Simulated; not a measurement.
# Ru2Mg2Gd2, r2SCAN: a self-consistent calculation at fixed positions

Program: an electronic-structure code (development build), plane waves with its own PAW datasets. The cell is a known structure type with other elements put in, then strained and with its atoms displaced. It was generated, and needn't be a real material.

## Input

Lengths are in Å, energies in eV and positions fractional. Keys for the starting density, mixing and convergence are left out.

```yaml
crystal:
  lattice:
    - [4.428298, -0.00829, -0.111593]
    - [-0.00829, 4.194916, 0.151303]
    - [-0.176121, 0.238793, 6.753834]
  atoms:
    - { symbol: Ru, position: [0.721605, 0.222154, 0.002194] }
    - { symbol: Ru, position: [0.260939, 0.77087, 0.998027] }
    - { symbol: Mg, position: [0.255857, 0.238388, 0.195577] }
    - { symbol: Mg, position: [0.776945, 0.79129, 0.803534] }
    - { symbol: Gd, position: [0.261643, 0.263532, 0.682319] }
    - { symbol: Gd, position: [0.714999, 0.742896, 0.325925] }
kpoints:
  mp_grid: { grid: [4, 4, 3], shift: [0.5, 0.0, 0.5] }
magnetization:
  spin_polarized: false
scf:
  occupations: { method: gaussian, width: 0.0873 }
  lower_state_search: standard
hamiltonian:
  pseudopotentials: { kind: paw }
  xc: r2scan
basis:
  ecutwfc: 500
```

## Result

- Free energy: -34309.4109 eV per cell, -5718.2351 eV per atom (its zero depends on the PAW datasets)
- Energy extrapolated to zero smearing: -34309.3902 eV per cell
- Valence electrons: 88
- k-points at the start of the run: 24
- Spin: not polarised

Electrons near each atom are the smooth valence density's integral over a sphere (radii in Å: Ru 1.40, Mg 1.40, Gd 1.40). The spheres may overlap, only waves up to 11 Å⁻¹ are summed, and the values aren't ionic charges.

| Atom | Electrons |
|---|---|
| Ru 1 | 15.28 |
| Ru 2 | 15.28 |
| Mg 3 | 9.51 |
| Mg 4 | 9.54 |
| Gd 5 | 15.92 |
| Gd 6 | 15.91 |

Long-wave Fourier components of the smooth valence density, as its integral over the cell times exp(-iG·r), in electrons:

| h k l | d, Å | Re | Im |
|---|---|---|---|
| 0 0 1 | 6.734 | 21.3 | 0.36 |
| 1 0 0 | 4.424 | -6.00 | -0.58 |
| 0 1 0 | 4.187 | 4.79 | -0.14 |
| 1 0 -1 | 3.787 | -8.66 | -3.83 |
| 0 1 1 | 3.675 | 12.3 | 0.26 |
| 1 0 1 | 3.614 | 6.55 | 2.39 |
| 0 1 -1 | 3.447 | -2.03 | -1.46 |
| 0 0 2 | 3.367 | -4.66 | 0.65 |
| 1 -1 0 | 3.043 | 15.7 | 1.18 |
| 1 1 0 | 3.039 | -15.5 | 3.10 |
| 1 -1 -1 | 2.868 | -22.8 | -1.91 |
| 1 1 1 | 2.788 | 14.7 | 2.91 |
| 1 1 -1 | 2.753 | 27.5 | 2.57 |
| 1 0 -2 | 2.748 | 22.0 | 1.10 |

This state isn't known to be the ground state.
